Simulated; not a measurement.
# Ge2TbRh2, a composed functional: a self-consistent calculation at fixed positions

Program: an electronic-structure code (development build), plane waves with its own PAW datasets. The cell is a known structure type with other elements put in, then strained and with its atoms displaced. It was generated, and needn't be a real material.

## Input

Lengths are in Å, energies in eV and positions fractional. Keys for the starting density, mixing and convergence are left out.

```yaml
crystal:
  lattice:
    - [-0.002423, 4.190465, -0.046572]
    - [4.159821, -0.002423, -0.012017]
    - [2.093825, 2.152643, -5.282765]
  atoms:
    - { symbol: Ge, position: [0.360681, 0.382225, 0.256942] }
    - { symbol: Ge, position: [0.620891, 0.649877, 0.742076] }
    - { symbol: Tb, position: [0.94882, 0.022325, 0.027052] }
    - { symbol: Rh, position: [0.76604, 0.264479, 0.515421] }
    - { symbol: Rh, position: [0.258112, 0.743153, 0.509104] }
kpoints:
  mp_grid: { grid: [5, 5, 4], shift: [0.0, 0.5, 0.5] }
magnetization:
  spin_polarized: false
scf:
  occupations: { method: fermi_dirac }
  lower_state_search: standard
hamiltonian:
  pseudopotentials: { kind: paw }
  xc: { exchange: r2scan, correlation: pbesol }
basis:
  ecutwfc: 500
```

## Result

- Free energy: -31430.0871 eV per cell, -6286.0174 eV per atom (its zero depends on the PAW datasets)
- Energy extrapolated to zero smearing: -31430.0069 eV per cell
- Valence electrons: 81
- k-points at the start of the run: 50
- Spin: not polarised

Electrons near each atom are the smooth valence density's integral over a sphere (radii in Å: Ge 1.40, Tb 1.40, Rh 1.40). The spheres may overlap, only waves up to 11 Å⁻¹ are summed, and the values aren't ionic charges.

| Atom | Electrons |
|---|---|
| Ge 1 | 13.37 |
| Ge 2 | 13.44 |
| Tb 3 | 16.70 |
| Rh 4 | 16.50 |
| Rh 5 | 16.49 |

Long-wave Fourier components of the smooth valence density, as the integral over the cell of the density times exp(-iG·r), in electrons:

| h k l | d, Å | Re | Im |
|---|---|---|---|
| 0 0 1 | 5.252 | -14.7 | -0.42 |
| 1 0 1 | 3.922 | -2.93 | 1.36 |
| 0 1 1 | 3.875 | -0.39 | -2.87 |
| 1 0 0 | 3.862 | -1.45 | 3.42 |
| 0 1 0 | 3.860 | -2.80 | -0.42 |
| 1 -1 0 | 2.954 | 7.95 | 9.26 |
| 1 1 1 | 2.950 | 9.79 | 3.10 |
| 1 0 2 | 2.717 | 25.5 | 0.40 |
| 0 1 2 | 2.687 | 20.5 | -5.77 |
| 0 1 -1 | 2.671 | 25.3 | -1.10 |
| 1 0 -1 | 2.658 | 22.8 | 5.69 |
| 0 0 2 | 2.626 | 10.5 | -6.46 |
| 1 1 2 | 2.594 | 28.0 | -6.30 |
| 1 -1 1 | 2.587 | 27.1 | 0.31 |

This state isn't known to be the ground state. Spin polarisation was switched off, and a magnetic state may lie much lower.
